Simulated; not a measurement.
# Ba2CaOsO6, PBE: a self-consistent calculation at fixed positions

Program: an electronic-structure code (development build), plane waves with its own PAW datasets. The cell is a slab in vacuum. It was generated, and needn't be a real material.

## Input

Lengths are in Å, energies in eV and positions fractional. Keys for the starting density, mixing and convergence are left out.

```yaml
crystal:
  lattice:
    - [6.070795, 0.0, 0.0]
    - [3.141364, 5.163481, 0.0]
    - [0.0, 0.0, 20.90902825]
  atoms:
    - { symbol: Ba, position: [0.284327, 0.333305, 0.41512026], spin: 0.0 }
    - { symbol: Ba, position: [0.009855, 0.95674, 0.52278591], spin: 0.0 }
    - { symbol: Ca, position: [0.633594, 0.61119, 0.46977522], spin: 0.0 }
    - { symbol: Os, position: [0.311413, 0.300798, 0.59347704], spin: 2.0 }
    - { symbol: O, position: [0.82528, 0.251773, 0.41064925], spin: 0.0 }
    - { symbol: O, position: [0.285535, 0.799879, 0.40652296], spin: 0.0 }
    - { symbol: O, position: [0.464846, 0.964383, 0.53396493], spin: 0.0 }
    - { symbol: O, position: [0.992943, 0.482638, 0.53063074], spin: 0.0 }
    - { symbol: O, position: [0.481716, 0.447446, 0.5300212], spin: 0.0 }
    - { symbol: O, position: [0.822487, 0.803988, 0.40670492], spin: 0.0 }
kpoints:
  mp_grid: { grid: [4, 4, 1], shift: [0.0, 0.5, 0.0] }
magnetization:
  spin_polarized: true
scf:
  occupations: { method: gaussian, width: 0.0854 }
hamiltonian:
  pseudopotentials: { kind: paw }
  xc: pbe
efield:
  axis: 3
  dipole_correction: true
  amplitude: -0.099
basis:
  ecutwfc: 420
```

## Result

- Free energy: -28499.0686 eV per cell, -2849.9069 eV per atom (its zero depends on the PAW datasets)
- Energy extrapolated to zero smearing: -28499.0513 eV per cell
- Valence electrons: 82
- k-points at the start of the run: 8
- Spin: collinear
- Total spin moment of the cell: about 2.0 μB

Electrons near each atom are the smooth valence density's integral over a sphere (radii in Å: Ba 1.40, Ca 1.40, Os 1.40, O 0.95). The spheres may overlap, only waves up to 11 Å⁻¹ are summed, and the values aren't ionic charges. The spin moments are the program's own, from other spheres that don't overlap.

| Atom | Electrons | Spin moment, μB |
|---|---|---|
| Ba 1 | 7.31 | 0.01 |
| Ba 2 | 7.35 | 0.02 |
| Ca 3 | 8.90 | -0.01 |
| Os 4 | 14.29 | 2.04 |
| O 5 | 5.37 | -0.80 |
| O 6 | 5.38 | -0.77 |
| O 7 | 5.50 | 0.30 |
| O 8 | 5.52 | 0.27 |
| O 9 | 5.56 | 0.27 |
| O 10 | 5.33 | -0.92 |

Long-wave Fourier components of the smooth valence density, as its integral over the cell times exp(-iG·r), in electrons:

| h k l | d, Å | Re | Im |
|---|---|---|---|
| 0 0 1 | 20.909 | -73.4 | -3.01 |
| 0 0 2 | 10.454 | 50.9 | 4.29 |
| 0 0 3 | 6.970 | -23.1 | -2.78 |
| 1 1 0 | 5.280 | -7.51 | 3.84 |
| 0 0 4 | 5.227 | -0.75 | -1.44 |
| 1 0 0 | 5.186 | -6.55 | -9.78 |
| 0 1 0 | 5.163 | -8.80 | -7.02 |
| 1 1 1 | 5.120 | 1.50 | -8.66 |
| 1 1 -1 | 5.120 | 10.6 | 4.35 |
| 1 0 1 | 5.034 | 13.2 | 4.30 |
| 1 0 -1 | 5.034 | -1.22 | 10.8 |
| 0 1 1 | 5.013 | 15.8 | 3.65 |
| 0 1 -1 | 5.013 | 0.50 | 6.68 |
| 1 1 2 | 4.713 | 5.37 | 8.56 |

This state isn't known to be the ground state.
